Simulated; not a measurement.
# YPd2Sn, PBE: a self-consistent calculation at fixed positions

Program: an electronic-structure code (development build), plane waves with its own PAW datasets. The cell is strained, with displaced atoms. It was generated, and needn't be a real material.

## Input

Lengths are in Å, energies in eV and positions fractional. Keys for the starting density, mixing and convergence are left out.

```yaml
crystal:
  lattice:
    - [0.024456, 3.231749, 3.3892]
    - [3.163772, 0.036379, 3.377277]
    - [3.1906, 3.246653, 0.009551]
  atoms:
    - { symbol: "Y", position: [0.508766, 0.516203, 0.483466] }
    - { symbol: Pd, position: [0.251518, 0.223078, 0.256169] }
    - { symbol: Pd, position: [0.742664, 0.748336, 0.76178] }
    - { symbol: Sn, position: [0.029081, 0.979317, 0.033763] }
kpoints:
  mp_grid: { grid: [5, 5, 5], shift: [0.0, 0.0, 0.0] }
magnetization:
  spin_polarized: false
scf:
  occupations: { method: fermi_dirac }
  lower_state_search: "off"
hamiltonian:
  pseudopotentials: { kind: paw }
  xc: pbe
basis:
  ecutwfc: 420
```

## Result

- Free energy: -23821.1309 eV per cell, -5955.2827 eV per atom (its zero depends on the PAW datasets)
- Energy extrapolated to zero smearing: -23821.0923 eV per cell
- Valence electrons: 61
- k-points at the start of the run: 63
- Spin: not polarised

Electrons near each atom are the smooth valence density's integral over a sphere (radii in Å: Y 1.40, Pd 1.40, Sn 1.40). The spheres may overlap, only waves up to 11 Å⁻¹ are summed, and the values aren't ionic charges.

| Atom | Electrons |
|---|---|
| Y 1 | 9.21 |
| Pd 2 | 17.54 |
| Pd 3 | 17.52 |
| Sn 4 | 12.51 |

Long-wave Fourier components of the smooth valence density, as the integral over the cell of the density times exp(-iG·r), in electrons:

| h k l | d, Å | Re | Im |
|---|---|---|---|
| 1 1 1 | 3.782 | 0.82 | -2.28 |
| 0 0 1 | 3.768 | 3.33 | -2.76 |
| 1 0 0 | 3.742 | 2.12 | -1.40 |
| 0 1 0 | 3.724 | 5.13 | 2.12 |
| 1 1 0 | 3.378 | -10.3 | -4.19 |
| 1 0 1 | 3.221 | -10.9 | -2.13 |
| 0 1 1 | 3.165 | -10.1 | -1.51 |
| 2 1 1 | 2.339 | 27.6 | -1.84 |
| 0 1 -1 | 2.324 | 27.4 | 4.00 |
| 1 0 -1 | 2.311 | 27.8 | 0.96 |
| 1 2 1 | 2.309 | 27.4 | 1.13 |
| 1 1 2 | 2.276 | 26.6 | -2.70 |
| 1 -1 0 | 2.239 | 26.3 | -2.91 |
| 2 2 1 | 2.022 | 3.96 | -0.75 |

This state isn't known to be the ground state.
